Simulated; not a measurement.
# Ca2W2O8, a composed functional: a self-consistent calculation at fixed positions

Program: an electronic-structure code (development build), plane waves with its own PAW datasets. The cell is a slab in vacuum. It was generated, and needn't be a real material.

## Input

Lengths are in Å, energies in eV and positions fractional. Keys for the starting density, mixing and convergence are left out.

```yaml
crystal:
  lattice:
    - [7.257559, 0.0, 0.0]
    - [-0.554062, -7.581344, 0.0]
    - [0.0, 0.0, 19.65215336]
  atoms:
    - { symbol: Ca, position: [0.013336, 0.184384, 0.55685342] }
    - { symbol: Ca, position: [0.513194, 0.944357, 0.55847588] }
    - { symbol: W, position: [0.007973, 0.687162, 0.55690839] }
    - { symbol: W, position: [0.513326, 0.437075, 0.55499249] }
    - { symbol: O, position: [0.876957, 0.884201, 0.56747742] }
    - { symbol: O, position: [0.207197, 0.991272, 0.4861307] }
    - { symbol: O, position: [0.618665, 0.005868, 0.43502982] }
    - { symbol: O, position: [0.275215, 0.401662, 0.52065111] }
    - { symbol: O, position: [0.652578, 0.247447, 0.54326232] }
    - { symbol: O, position: [0.007842, 0.645557, 0.46491759] }
    - { symbol: O, position: [0.60749, 0.634625, 0.51619379] }
    - { symbol: O, position: [0.941579, 0.243579, 0.43252258] }
kpoints:
  mp_grid: { grid: [3, 3, 1], shift: [0.0, 0.0, 0.0] }
magnetization:
  spin_polarized: false
scf:
  occupations: { method: fermi_dirac, width: 0.0814 }
  lower_state_search: "off"
hamiltonian:
  pseudopotentials: { kind: paw }
  xc: { exchange: b88, correlation: none }
efield:
  axis: 3
  dipole_correction: true
basis:
  ecutwfc: 420
```

## Result

- Free energy: -28678.4432 eV per cell, -2389.8703 eV per atom (its zero depends on the PAW datasets)
- Energy extrapolated to zero smearing: -28678.2558 eV per cell
- Valence electrons: 96
- k-points at the start of the run: 5
- Spin: not polarised

Electrons near each atom are the smooth valence density's integral over a sphere (radii in Å: Ca 1.40, W 1.40, O 0.95). The spheres may overlap, only waves up to 11 Å⁻¹ are summed, and the values aren't ionic charges.

| Atom | Electrons |
|---|---|
| Ca 1 | 8.33 |
| Ca 2 | 8.28 |
| W 3 | 12.52 |
| W 4 | 13.14 |
| O 5 | 5.65 |
| O 6 | 5.26 |
| O 7 | 5.13 |
| O 8 | 5.59 |
| O 9 | 5.66 |
| O 10 | 5.46 |
| O 11 | 5.66 |
| O 12 | 5.13 |

Long-wave Fourier components of the smooth valence density, as its integral over the cell times exp(-iG·r), in electrons:

| h k l | d, Å | Re | Im |
|---|---|---|---|
| 0 0 1 | 19.652 | -89.7 | 14.7 |
| 0 0 2 | 9.826 | 72.6 | -26.3 |
| 0 1 0 | 7.581 | -0.29 | -0.44 |
| 1 0 0 | 7.238 | 3.84 | 7.17 |
| 0 1 1 | 7.073 | -1.49 | -2.57 |
| 0 1 -1 | 7.073 | 2.83 | 3.19 |
| 1 0 1 | 6.792 | -4.19 | -7.77 |
| 1 0 -1 | 6.792 | -2.48 | -4.42 |
| 0 0 3 | 6.551 | -49.1 | 32.7 |
| 0 1 2 | 6.002 | 1.67 | 5.17 |
| 0 1 -2 | 6.002 | -5.27 | -5.03 |
| 1 0 2 | 5.828 | 3.61 | 6.41 |
| 1 0 -2 | 5.828 | 0.25 | -0.12 |
| 1 -1 0 | 5.437 | 3.72 | -3.64 |

This state isn't known to be the ground state.
